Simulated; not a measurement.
# Te2B2Li2, r2SCAN: a self-consistent calculation at fixed positions

Program: an electronic-structure code (development build), plane waves with its own PAW datasets. The cell is a known structure type with other elements put in, at an estimated volume. It was generated, and needn't be a real material.

## Input

Lengths are in Å, energies in eV and positions fractional. Keys for the starting density, mixing and convergence are left out.

```yaml
crystal:
  lattice:
    - [4.291974, 0.0, 0.0]
    - [-2.145987, 3.716962, 0.0]
    - [0.0, 0.0, 6.973043]
  atoms:
    - { symbol: Te, position: [0.3333, 0.6667, 0.059] }
    - { symbol: Te, position: [0.6666, 0.3333, 0.559] }
    - { symbol: B, position: [0.3333, 0.6667, 0.444] }
    - { symbol: B, position: [0.6666, 0.3333, 0.944] }
    - { symbol: Li, position: [0.0, 0.0, 0.247] }
    - { symbol: Li, position: [0.0, 0.0, 0.747] }
kpoints:
  mp_grid: { grid: [5, 5, 3], shift: [0.0, 0.0, 0.5] }
magnetization:
  spin_polarized: false
scf:
  occupations: { method: fermi_dirac }
  lower_state_search: "off"
hamiltonian:
  pseudopotentials: { kind: paw }
  xc: r2scan
basis:
  ecutwfc: 500
```

## Result

- Free energy: -14708.9379 eV per cell, -2451.4896 eV per atom (its zero depends on the PAW datasets)
- Energy extrapolated to zero smearing: -14708.9093 eV per cell
- Valence electrons: 44
- k-points at the start of the run: 24
- Spin: not polarised

Electrons near each atom are the smooth valence density's integral over a sphere (radii in Å: Te 1.40, B 1.15, Li 1.40). The spheres may overlap, only waves up to 11 Å⁻¹ are summed, and the values aren't ionic charges.

| Atom | Electrons |
|---|---|
| Te 1 | 14.10 |
| Te 2 | 14.10 |
| B 3 | 2.29 |
| B 4 | 2.29 |
| Li 5 | 2.60 |
| Li 6 | 2.60 |

Long-wave Fourier components of the smooth valence density, as its integral over the cell times exp(-iG·r), in electrons:

| h k l | d, Å | Re | Im |
|---|---|---|---|
| 0 1 0 | 3.717 | -8.73 | 0.00 |
| 1 0 0 | 3.717 | -8.74 | 0.00 |
| 1 -1 0 | 3.717 | -8.74 | 0.00 |
| 0 0 2 | 3.486 | 14.1 | -12.4 |
| 0 1 1 | 3.280 | 7.24 | 13.9 |
| 0 1 -1 | 3.280 | -7.24 | 13.9 |
| 1 0 1 | 3.280 | -7.23 | -13.9 |
| 1 0 -1 | 3.280 | 7.24 | -13.9 |
| 1 -1 1 | 3.280 | 7.23 | 13.9 |
| 1 -1 -1 | 3.280 | -7.24 | 13.9 |
| 0 1 2 | 2.543 | -9.86 | 4.62 |
| 0 1 -2 | 2.543 | -9.86 | -4.62 |
| 1 0 2 | 2.543 | -9.87 | 4.63 |
| 1 0 -2 | 2.543 | -9.86 | -4.63 |

This state isn't known to be the ground state.
